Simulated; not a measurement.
# MnAs, PBE +U: a self-consistent calculation at fixed positions

Program: an electronic-structure code (development build), plane waves with its own PAW datasets. The cell is a known structure type with other elements put in, at an estimated volume. It was generated, and needn't be a real material.

## Input

Lengths are in Å, energies in eV and positions fractional. Keys for the starting density, mixing and convergence are left out.

```yaml
crystal:
  lattice:
    - [0.0, 2.61830338, 2.61830338]
    - [2.61830338, 0.0, 2.61830338]
    - [2.61830338, 2.61830338, 0.0]
  atoms:
    - { symbol: Mn, position: [0.0, 0.0, 0.0], spin: 4.0 }
    - { symbol: As, position: [0.5, 0.5, 0.5] }
kpoints:
  mp_grid: { grid: [6, 6, 6], shift: [0.0, 0.0, 0.0] }
magnetization:
  spin_polarized: true
scf:
  occupations: { method: fermi_dirac, width: 0.0712 }
hamiltonian:
  pseudopotentials: { kind: paw }
  xc: pbe
  hubbard:
    projectors: all-electron-ortho-atomic
    sites: [{ species: Mn, l: d, u_eff: 1.83 }]
basis:
  ecutwfc: 420
```

## Result

- Free energy: -8754.3622 eV per cell, -4377.1811 eV per atom (its zero depends on the PAW datasets)
- Energy extrapolated to zero smearing: -8754.3592 eV per cell
- Valence electrons: 30
- k-points at the start of the run: 16
- Spin: collinear
- Total spin moment of the cell: about 4.0 μB

Electrons near each atom are the smooth valence density's integral over a sphere (radii in Å: Mn 1.40, As 1.40). The spheres may overlap, only waves up to 11 Å⁻¹ are summed, and the values aren't ionic charges. The spin moments are the program's own, from other spheres that don't overlap.

| Atom | Electrons | Spin moment, μB |
|---|---|---|
| Mn 1 | 14.17 | 3.97 |
| As 2 | 14.23 | -0.18 |

Eigenvalues of the Hubbard occupation matrices (spin up; spin down):

- Mn 1 3d: 0.91 0.91 0.99 0.99 0.99; 0.07 0.07 0.07 0.24 0.24

Long-wave Fourier components of the smooth valence density, as its integral over the cell times exp(-iG·r), in electrons:

| h k l | d, Å | Re | Im |
|---|---|---|---|
| 0 0 1 | 3.023 | 0.24 | 0.00 |
| 0 1 0 | 3.023 | 0.24 | 0.00 |
| 1 0 0 | 3.023 | 0.24 | 0.00 |
| 1 1 1 | 3.023 | 0.24 | 0.00 |
| 0 1 1 | 2.618 | 18.5 | 0.00 |
| 1 0 1 | 2.618 | 18.5 | 0.00 |
| 1 1 0 | 2.618 | 18.5 | 0.00 |
| 0 1 -1 | 1.851 | 13.5 | 0.00 |
| 1 0 -1 | 1.851 | 13.5 | 0.00 |
| 1 1 2 | 1.851 | 13.5 | 0.00 |
| 1 2 1 | 1.851 | 13.5 | 0.00 |
| 1 -1 0 | 1.851 | 13.5 | 0.00 |
| 2 1 1 | 1.851 | 13.5 | 0.00 |
| 0 1 2 | 1.579 | 0.27 | 0.00 |

This state isn't known to be the ground state.
